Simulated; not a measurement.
# Mo6Zr2, a composed functional: a self-consistent calculation at fixed positions

Program: an electronic-structure code (development build), plane waves with its own PAW datasets. The cell matches entry 1523052 of the Crystallography Open Database, at 1.013 times its volume per atom.

## Input

Lengths are in Å, energies in eV and positions fractional. Keys for the starting density, mixing and convergence are left out.

```yaml
crystal:
  lattice:
    - [4.96329347, 0.0, 0.0]
    - [0.0, 4.96329347, 0.0]
    - [0.0, 0.0, 4.96329347]
  atoms:
    - { symbol: Mo, position: [0.25, 0.0, 0.5] }
    - { symbol: Mo, position: [0.5, 0.75, 0.0] }
    - { symbol: Mo, position: [0.75, 0.0, 0.5] }
    - { symbol: Mo, position: [0.5, 0.25, 0.0] }
    - { symbol: Mo, position: [0.0, 0.5, 0.75] }
    - { symbol: Mo, position: [0.0, 0.5, 0.25] }
    - { symbol: Zr, position: [0.0, 0.0, 0.0] }
    - { symbol: Zr, position: [0.5, 0.5, 0.5] }
kpoints:
  mp_grid: { grid: [4, 4, 4], shift: [0.0, 0.0, 0.0] }
magnetization:
  spin_polarized: false
scf:
  occupations: { method: fermi_dirac }
  lower_state_search: "off"
hamiltonian:
  pseudopotentials: { kind: paw }
  xc: { exchange: { rpbe: 0.62, b88: 0.38 }, correlation: pbe }
basis:
  ecutwfc: 420
```

## Result

- Free energy: -38180.7089 eV per cell, -4772.5886 eV per atom (its zero depends on the PAW datasets)
- Energy extrapolated to zero smearing: -38180.6109 eV per cell
- Valence electrons: 108
- k-points at the start of the run: 10
- Spin: not polarised

Electrons near each atom are the smooth valence density's integral over a sphere (radii in Å: Mo 1.40, Zr 1.40). The spheres may overlap, only waves up to 11 Å⁻¹ are summed, and the values aren't ionic charges.

| Atom | Electrons |
|---|---|
| Mo 1 | 13.08 |
| Mo 2 | 13.08 |
| Mo 3 | 13.08 |
| Mo 4 | 13.08 |
| Mo 5 | 13.08 |
| Mo 6 | 13.08 |
| Zr 7 | 10.73 |
| Zr 8 | 10.73 |

Long-wave Fourier components of the smooth valence density, as its integral over the cell times exp(-iG·r), in electrons:

| h k l | d, Å | Re | Im |
|---|---|---|---|
| 0 1 1 | 3.510 | -3.77 | 0.00 |
| 0 1 -1 | 3.510 | -3.77 | 0.00 |
| 1 0 1 | 3.510 | -3.77 | 0.00 |
| 1 0 -1 | 3.510 | -3.77 | 0.00 |
| 1 1 0 | 3.510 | -3.77 | 0.00 |
| 1 -1 0 | 3.510 | -3.77 | 0.00 |
| 0 0 2 | 2.482 | 21.6 | 0.00 |
| 0 2 0 | 2.482 | 21.6 | 0.00 |
| 2 0 0 | 2.482 | 21.6 | 0.00 |
| 0 1 2 | 2.220 | 20.7 | 0.00 |
| 0 1 -2 | 2.220 | 20.7 | 0.00 |
| 0 2 1 | 2.220 | -20.7 | 0.00 |
| 0 2 -1 | 2.220 | -20.7 | 0.00 |
| 1 0 2 | 2.220 | -20.7 | 0.00 |

This state isn't known to be the ground state.
